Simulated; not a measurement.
# Ge8Na4Li4, a composed functional: a self-consistent calculation at fixed positions

Program: an electronic-structure code (development build), plane waves with its own PAW datasets. The cell is a known structure type with other elements put in, then strained and with its atoms displaced. It was generated, and needn't be a real material.

## Input

Lengths are in Å, energies in eV and positions fractional. Keys for the starting density, mixing and convergence are left out.

```yaml
crystal:
  lattice:
    - [7.627491, -0.062263, 0.003424]
    - [-0.03064, 3.707345, -0.033917]
    - [0.00467, -0.09399, 10.226189]
  atoms:
    - { symbol: Ge, position: [0.240336, 0.194742, 0.074997] }
    - { symbol: Ge, position: [0.276277, 0.799593, 0.573422] }
    - { symbol: Ge, position: [0.720383, 0.315334, 0.438989] }
    - { symbol: Ge, position: [0.796879, 0.812121, 0.933807] }
    - { symbol: Ge, position: [0.147636, 0.254177, 0.694163] }
    - { symbol: Ge, position: [0.350341, 0.736232, 0.189065] }
    - { symbol: Ge, position: [0.672643, 0.323555, 0.821988] }
    - { symbol: Ge, position: [0.841147, 0.731275, 0.29391] }
    - { symbol: Na, position: [0.173873, 0.219216, 0.366701] }
    - { symbol: Na, position: [0.347685, 0.727827, 0.867732] }
    - { symbol: Na, position: [0.662347, 0.241584, 0.142209] }
    - { symbol: Na, position: [0.870239, 0.746155, 0.628687] }
    - { symbol: Li, position: [0.496883, 0.256669, 0.617049] }
    - { symbol: Li, position: [0.015838, 0.727273, 0.114433] }
    - { symbol: Li, position: [0.983952, 0.241451, 0.883664] }
    - { symbol: Li, position: [0.488804, 0.697361, 0.360805] }
kpoints:
  mp_grid: { grid: [3, 5, 2], shift: [0.5, 0.5, 0.0] }
magnetization:
  spin_polarized: false
scf:
  occupations: { method: fermi_dirac }
  lower_state_search: "off"
hamiltonian:
  pseudopotentials: { kind: paw }
  xc: { exchange: { slater: 0.6, pbe: 0.4 }, correlation: lda }
basis:
  ecutwfc: 420
```

## Result

- Free energy: -40826.0602 eV per cell, -2551.6288 eV per atom (its zero depends on the PAW datasets)
- Energy extrapolated to zero smearing: -40825.9999 eV per cell
- Valence electrons: 160
- k-points at the start of the run: 16
- Spin: not polarised

Electrons near each atom are the smooth valence density's integral over a sphere (radii in Å: Ge 1.40, Na 1.40, Li 1.40). The spheres may overlap, only waves up to 11 Å⁻¹ are summed, and the values aren't ionic charges.

| Atom | Electrons |
|---|---|
| Ge 1 | 13.18 |
| Ge 2 | 13.12 |
| Ge 3 | 13.03 |
| Ge 4 | 13.21 |
| Ge 5 | 13.07 |
| Ge 6 | 13.25 |
| Ge 7 | 13.09 |
| Ge 8 | 13.02 |
| Na 9 | 8.39 |
| Na 10 | 8.34 |
| Na 11 | 8.43 |
| Na 12 | 8.40 |
| Li 13 | 2.97 |
| Li 14 | 3.14 |
| Li 15 | 3.30 |
| Li 16 | 3.24 |

Long-wave Fourier components of the smooth valence density, as its integral over the cell times exp(-iG·r), in electrons:

| h k l | d, Å | Re | Im |
|---|---|---|---|
| 0 0 1 | 10.225 | 2.19 | -1.18 |
| 1 0 0 | 7.627 | 1.52 | -0.34 |
| 1 0 1 | 6.115 | -6.52 | 6.49 |
| 1 0 -1 | 6.111 | -6.56 | -2.72 |
| 0 0 2 | 5.112 | -7.65 | -2.33 |
| 1 0 2 | 4.248 | -36.3 | -0.10 |
| 1 0 -2 | 4.245 | 34.3 | 1.73 |
| 2 0 0 | 3.813 | -59.5 | 7.27 |
| 0 1 0 | 3.707 | -0.83 | 1.22 |
| 2 0 1 | 3.574 | 9.32 | 7.69 |
| 2 0 -1 | 3.572 | -11.8 | 2.05 |
| 0 1 -1 | 3.505 | -1.35 | 1.84 |
| 0 1 1 | 3.464 | 11.5 | 0.08 |
| 0 0 3 | 3.408 | -4.51 | 6.48 |

This state isn't known to be the ground state.
